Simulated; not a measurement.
# Au6As2S8, PBE: a self-consistent calculation at fixed positions

Program: an electronic-structure code (development build), plane waves with its own PAW datasets. The cell is a slab in vacuum. It was generated, and needn't be a real material.

## Input

Lengths are in Å, energies in eV and positions fractional. Keys for the starting density, mixing and convergence are left out.

```yaml
crystal:
  lattice:
    - [6.561887, 0.0, 0.0]
    - [-0.110155, -7.556083, 0.0]
    - [0.0, 0.0, 22.60921543]
  atoms:
    - { symbol: Au, position: [0.162094, 0.991441, 0.62404711] }
    - { symbol: Au, position: [0.864581, 0.496171, 0.48426335] }
    - { symbol: Au, position: [0.343096, 0.243375, 0.4775621] }
    - { symbol: Au, position: [0.705501, 0.234256, 0.61416205] }
    - { symbol: Au, position: [0.332726, 0.745995, 0.48148181] }
    - { symbol: Au, position: [0.70213, 0.73907, 0.61744436] }
    - { symbol: As, position: [0.83008, 0.986419, 0.48295742] }
    - { symbol: As, position: [0.200819, 0.489121, 0.62377829] }
    - { symbol: S, position: [0.829321, 0.999065, 0.3849883] }
    - { symbol: S, position: [0.198174, 0.492556, 0.52025181] }
    - { symbol: S, position: [0.161237, 0.993351, 0.51546657] }
    - { symbol: S, position: [0.863787, 0.498005, 0.37779963] }
    - { symbol: S, position: [0.341116, 0.254845, 0.3759529] }
    - { symbol: S, position: [0.67868, 0.233352, 0.51595462] }
    - { symbol: S, position: [0.33624, 0.744334, 0.37781615] }
    - { symbol: S, position: [0.691906, 0.746904, 0.5149766] }
kpoints:
  mp_grid: { grid: [3, 3, 1], shift: [0.0, 0.5, 0.0] }
magnetization:
  spin_polarized: false
scf:
  occupations: { method: fermi_dirac, width: 0.0566 }
  lower_state_search: "off"
hamiltonian:
  pseudopotentials: { kind: paw }
  xc: pbe
efield:
  axis: 3
  dipole_correction: true
basis:
  ecutwfc: 420
```

## Result

- Free energy: -95811.4621 eV per cell, -5988.2164 eV per atom (its zero depends on the PAW datasets)
- Energy extrapolated to zero smearing: -95811.3891 eV per cell
- Valence electrons: 192
- k-points at the start of the run: 5
- Spin: not polarised

Electrons near each atom are the smooth valence density's integral over a sphere (radii in Å: Au 1.40, As 1.40, S 1.32). The spheres may overlap, only waves up to 11 Å⁻¹ are summed, and the values aren't ionic charges.

| Atom | Electrons |
|---|---|
| Au 1 | 17.62 |
| Au 2 | 18.05 |
| Au 3 | 18.10 |
| Au 4 | 17.75 |
| Au 5 | 18.10 |
| Au 6 | 17.69 |
| As 7 | 14.47 |
| As 8 | 13.62 |
| S 9 | 5.07 |
| S 10 | 5.65 |
| S 11 | 5.52 |
| S 12 | 4.90 |
| S 13 | 4.99 |
| S 14 | 5.65 |
| S 15 | 4.96 |
| S 16 | 5.67 |

Long-wave Fourier components of the smooth valence density, as its integral over the cell times exp(-iG·r), in electrons:

| h k l | d, Å | Re | Im |
|---|---|---|---|
| 0 0 1 | 22.609 | -164 | 26.5 |
| 0 0 2 | 11.305 | 95.1 | -35.2 |
| 0 1 0 | 7.556 | 0.80 | 0.81 |
| 0 0 3 | 7.536 | -26.2 | 19.2 |
| 0 1 1 | 7.167 | -0.60 | 2.74 |
| 0 1 -1 | 7.167 | 0.75 | -4.02 |
| 1 0 0 | 6.561 | 3.91 | 0.66 |
| 1 0 1 | 6.301 | -6.47 | 2.39 |
| 1 0 -1 | 6.301 | 1.20 | -3.81 |
| 0 1 2 | 6.282 | -1.46 | -4.13 |
| 0 1 -2 | 6.282 | -2.91 | 4.86 |
| 1 0 2 | 5.675 | 6.84 | -3.76 |
| 1 0 -2 | 5.675 | -7.27 | 4.31 |
| 0 0 4 | 5.652 | -8.07 | 13.7 |

This state isn't known to be the ground state.
